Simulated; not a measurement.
# HCl6, RPBE: a self-consistent calculation at fixed positions

Program: an electronic-structure code (development build), plane waves with its own PAW datasets. The cell is a known structure type with other elements put in, then strained and with its atoms displaced. It was generated, and needn't be a real material.

## Input

Lengths are in Å, energies in eV and positions fractional. Keys for the starting density, mixing and convergence are left out.

```yaml
crystal:
  lattice:
    - [2.972132, 5.307162, -0.043743]
    - [-2.943481, 5.290621, -0.038271]
    - [-2.958028, 1.714779, 5.390032]
  atoms:
    - { symbol: H, position: [0.976885, 0.990666, 0.982129] }
    - { symbol: Cl, position: [0.358793, 0.838974, 0.225737] }
    - { symbol: Cl, position: [0.781542, 0.151682, 0.23247] }
    - { symbol: Cl, position: [0.080322, 0.559764, 0.220116] }
    - { symbol: Cl, position: [0.630906, 0.164722, 0.738417] }
    - { symbol: Cl, position: [0.22841, 0.843773, 0.748491] }
    - { symbol: Cl, position: [0.913163, 0.450203, 0.771525] }
kpoints:
  mp_grid: { grid: [4, 4, 4], shift: [0.5, 0.0, 0.5] }
magnetization:
  spin_polarized: false
scf:
  occupations: { method: cold, width: 0.1474 }
  lower_state_search: "off"
hamiltonian:
  pseudopotentials: { kind: paw }
  xc: rpbe
basis:
  ecutwfc: 420
```

## Result

- Free energy: -6509.0651 eV per cell, -929.8664 eV per atom (its zero depends on the PAW datasets)
- Energy extrapolated to zero smearing: -6509.0598 eV per cell
- Valence electrons: 43
- k-points at the start of the run: 32
- Spin: not polarised

Electrons near each atom are the smooth valence density's integral over a sphere (radii in Å: H 0.66, Cl 1.28). The spheres may overlap, only waves up to 11 Å⁻¹ are summed, and the values aren't ionic charges.

| Atom | Electrons |
|---|---|
| H 1 | 0.37 |
| Cl 2 | 5.88 |
| Cl 3 | 5.89 |
| Cl 4 | 5.92 |
| Cl 5 | 5.92 |
| Cl 6 | 5.89 |
| Cl 7 | 5.89 |

Long-wave Fourier components of the smooth valence density, as its integral over the cell times exp(-iG·r), in electrons:

| h k l | d, Å | Re | Im |
|---|---|---|---|
| 0 0 1 | 5.401 | 3.55 | 0.24 |
| 1 1 0 | 5.059 | 6.80 | 0.14 |
| 1 0 0 | 4.918 | 4.71 | 0.02 |
| 0 1 1 | 4.902 | 3.44 | 0.44 |
| 1 1 1 | 4.402 | 2.49 | -0.70 |
| 1 0 -1 | 4.381 | 4.48 | 0.30 |
| 0 1 0 | 4.360 | 2.12 | 0.35 |
| 1 1 -1 | 3.243 | -1.55 | -0.14 |
| 1 0 1 | 3.176 | -0.49 | -0.61 |
| 0 1 2 | 3.175 | -0.12 | -1.04 |
| 2 1 0 | 3.040 | -8.95 | -0.08 |
| 1 2 1 | 3.025 | -10.1 | -0.05 |
| 1 -1 -1 | 2.958 | -7.98 | 0.55 |
| 1 0 -2 | 2.758 | -0.92 | -0.49 |

This state isn't known to be the ground state.
